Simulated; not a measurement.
# Y2Os2Al2, a composed functional: a self-consistent calculation at fixed positions

Program: an electronic-structure code (development build), plane waves with its own PAW datasets. The cell is a known structure type with other elements put in, at an estimated volume. It was generated, and needn't be a real material.

## Input

Lengths are in Å, energies in eV and positions fractional. Keys for the starting density, mixing and convergence are left out.

```yaml
crystal:
  lattice:
    - [4.012413, 0.0, 0.0]
    - [2.006207, -5.171044, 0.0]
    - [0.0, 0.0, -5.710537]
  atoms:
    - { symbol: "Y", position: [0.3099, 0.3802, 0.75] }
    - { symbol: "Y", position: [0.6901, 0.6198, 0.25] }
    - { symbol: Os, position: [0.6058, 0.7884, 0.75] }
    - { symbol: Os, position: [0.3942, 0.2116, 0.25] }
    - { symbol: Al, position: [0.0, 0.0, 0.0] }
    - { symbol: Al, position: [0.0, 0.0, 0.5] }
kpoints:
  mp_grid: { grid: [3, 2, 2], shift: [0, 0, 0] }
magnetization:
  spin_polarized: false
scf:
  occupations: { method: fermi_dirac }
hamiltonian:
  pseudopotentials: { kind: paw }
  xc:
    exchange: pbe
    correlation: pbe
    exx: { coeff: 0.278, omega: 0.195 }
basis:
  ecutwfc: 420
```

## Result

The hybrid ran on the mesh above. Its free energy and density were then corrected to a 5×4×3 mesh, by adding the change that a PBE run showed between the two meshes.

- Free energy: -31552.1105 eV per cell, -5258.6851 eV per atom (its zero depends on the PAW datasets)
- Valence electrons: 60
- k-points at the start of the run: 8
- Spin: not polarised

Electrons near each atom are the smooth valence density's integral over a sphere (radii in Å: Y 1.40, Os 1.40, Al 1.40). The spheres may overlap, only waves up to 11 Å⁻¹ are summed, and the values aren't ionic charges.

| Atom | Electrons |
|---|---|
| Y 1 | 8.95 |
| Y 2 | 8.95 |
| Os 3 | 14.91 |
| Os 4 | 14.91 |
| Al 5 | 2.21 |
| Al 6 | 2.21 |

Long-wave Fourier components of the smooth valence density, as its integral over the cell times exp(-iG·r), in electrons:

| h k l | d, Å | Re | Im |
|---|---|---|---|
| 0 1 0 | 5.171 | -2.29 | 0.00 |
| 0 1 1 | 3.833 | -12.8 | 0.00 |
| 0 1 -1 | 3.833 | 12.8 | 0.00 |
| 1 0 0 | 3.741 | -20.3 | 0.00 |
| 1 1 0 | 3.741 | -20.3 | 0.00 |
| 1 0 1 | 3.129 | -1.52 | 0.00 |
| 1 0 -1 | 3.129 | 1.52 | 0.00 |
| 1 1 1 | 3.129 | 1.51 | 0.00 |
| 1 1 -1 | 3.129 | -1.51 | 0.00 |
| 0 0 2 | 2.855 | -26.3 | 0.00 |
| 1 2 0 | 2.615 | 14.8 | 0.00 |
| 1 -1 0 | 2.615 | 14.8 | 0.00 |
| 0 2 0 | 2.586 | -12.5 | 0.00 |
| 0 1 2 | 2.499 | 2.71 | 0.00 |

This state isn't known to be the ground state.
